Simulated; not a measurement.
# PtSmIr3, r2SCAN: a self-consistent calculation at fixed positions

Program: an electronic-structure code (development build), plane waves with its own PAW datasets. The cell is a known structure type with other elements put in, at an estimated volume. It was generated, and needn't be a real material.

## Input

Lengths are in Å, energies in eV and positions fractional. Keys for the starting density, mixing and convergence are left out.

```yaml
crystal:
  lattice:
    - [4.175932, 0.0, 0.0]
    - [0.0, 4.175932, 0.0]
    - [0.0, 0.0, 4.175932]
  atoms:
    - { symbol: Pt, position: [0.5, 0.5, 0.5] }
    - { symbol: Sm, position: [0.0, 0.0, 0.0] }
    - { symbol: Ir, position: [0.5, 0.5, 0.0] }
    - { symbol: Ir, position: [0.0, 0.5, 0.5] }
    - { symbol: Ir, position: [0.5, 0.0, 0.5] }
kpoints:
  mp_grid: { grid: [4, 4, 4], shift: [0.5, 0.5, 0.5] }
magnetization:
  spin_polarized: false
scf:
  occupations: { method: fermi_dirac }
  lower_state_search: standard
hamiltonian:
  pseudopotentials: { kind: paw }
  xc: r2scan
basis:
  ecutwfc: 500
```

## Result

- Free energy: -56618.0310 eV per cell, -11323.6062 eV per atom (its zero depends on the PAW datasets)
- Energy extrapolated to zero smearing: -56617.8780 eV per cell
- Valence electrons: 85
- k-points at the start of the run: 32 (the crystal's symmetry wasn't imposed)
- Spin: not polarised

Electrons near each atom are the smooth valence density's integral over a sphere (radii in Å: Pt 1.40, Sm 1.40, Ir 1.40). The spheres may overlap, only waves up to 11 Å⁻¹ are summed, and the values aren't ionic charges.

| Atom | Electrons |
|---|---|
| Pt 1 | 20.64 |
| Sm 2 | 14.01 |
| Ir 3 | 17.38 |
| Ir 4 | 17.38 |
| Ir 5 | 17.38 |

Long-wave Fourier components of the smooth valence density, as its integral over the cell times exp(-iG·r), in electrons:

| h k l | d, Å | Re | Im |
|---|---|---|---|
| 0 0 1 | 4.176 | -15.1 | 0.00 |
| 0 1 0 | 4.176 | -15.1 | 0.00 |
| 1 0 0 | 4.176 | -15.1 | 0.00 |
| 0 1 1 | 2.953 | 9.24 | 0.00 |
| 0 1 -1 | 2.953 | 9.24 | 0.00 |
| 1 0 1 | 2.953 | 9.24 | 0.00 |
| 1 0 -1 | 2.953 | 9.24 | 0.00 |
| 1 1 0 | 2.953 | 9.24 | 0.00 |
| 1 -1 0 | 2.953 | 9.24 | 0.00 |
| 1 1 1 | 2.411 | 21.5 | 0.00 |
| 1 1 -1 | 2.411 | 21.5 | 0.00 |
| 1 -1 1 | 2.411 | 21.5 | 0.00 |
| 1 -1 -1 | 2.411 | 21.5 | 0.00 |
| 0 0 2 | 2.088 | 30.9 | 0.00 |

This state isn't known to be the ground state.
